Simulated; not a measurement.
# NiMn3N, a composed functional: a self-consistent calculation at fixed positions

Program: an electronic-structure code (development build), plane waves with its own PAW datasets. The cell is strained, with displaced atoms. It was generated, and needn't be a real material.

## Input

Lengths are in Å, energies in eV and positions fractional. Keys for the starting density, mixing and convergence are left out.

```yaml
crystal:
  lattice:
    - [3.888951, 0.024451, -0.046768]
    - [0.024451, 3.895187, 0.023143]
    - [-0.046768, 0.023143, 4.021404]
  atoms:
    - { symbol: Ni, position: [0.982914, 0.001534, 0.986363], spin: 2.0 }
    - { symbol: Mn, position: [0.032817, 0.480013, 0.477042], spin: 4.5 }
    - { symbol: Mn, position: [0.477827, 0.05993, 0.511367], spin: 4.5 }
    - { symbol: Mn, position: [0.502362, 0.523288, 0.991791], spin: 4.5 }
    - { symbol: "N", position: [0.487688, 0.481565, 0.489583] }
kpoints:
  mp_grid: { grid: [3, 3, 3], shift: [0, 0, 0] }
magnetization:
  spin_polarized: true
scf:
  occupations: { method: gaussian, width: 0.0133 }
hamiltonian:
  pseudopotentials: { kind: paw }
  xc: { preset: r2scan0, exx: 0.152 }
basis:
  ecutwfc: 500
```

## Result

The hybrid ran on the mesh above. Its free energy and density were then corrected to a 5×5×5 mesh, by adding the change that an r2SCAN run showed between the two meshes.

- Free energy: -17937.2241 eV per cell, -3587.4448 eV per atom (its zero depends on the PAW datasets)
- Valence electrons: 68
- k-points at the start of the run: 14
- Spin: collinear
- Total spin moment of the cell: about 12.3 μB

Electrons near each atom are the smooth valence density's integral over a sphere (radii in Å: Ni 1.38, Mn 1.40, N 1.02). The spheres may overlap, only waves up to 11 Å⁻¹ are summed, and the values aren't ionic charges. The spin moments are the program's own, from other spheres that don't overlap.

| Atom | Electrons | Spin moment, μB |
|---|---|---|
| Ni 1 | 17.47 | 1.03 |
| Mn 2 | 14.99 | 3.15 |
| Mn 3 | 15.32 | 2.86 |
| Mn 4 | 14.61 | 3.52 |
| N 5 | 5.47 | -0.10 |

Long-wave Fourier components of the smooth valence density, as the integral over the cell of the density times exp(-iG·r), in electrons:

| h k l | d, Å | Re | Im |
|---|---|---|---|
| 0 0 1 | 4.020 | -0.63 | 0.80 |
| 0 1 0 | 3.895 | -1.15 | -4.76 |
| 1 0 0 | 3.888 | -0.84 | -2.60 |
| 1 0 -1 | 2.829 | 6.82 | 6.53 |
| 0 1 1 | 2.814 | 7.00 | 9.55 |
| 0 1 -1 | 2.781 | 6.95 | 3.69 |
| 1 1 0 | 2.769 | 6.39 | 3.49 |
| 1 0 1 | 2.762 | 6.02 | 3.89 |
| 1 -1 0 | 2.734 | 7.99 | 1.01 |
| 1 1 -1 | 2.290 | 34.0 | -5.35 |
| 1 -1 -1 | 2.288 | 32.0 | 2.13 |
| 1 1 1 | 2.272 | 33.7 | -1.57 |
| 1 -1 1 | 2.235 | 32.5 | 5.78 |
| 0 0 2 | 2.010 | 34.7 | 3.92 |

This state isn't known to be the ground state. The atoms' spin moments are those before the correction to the finer mesh.
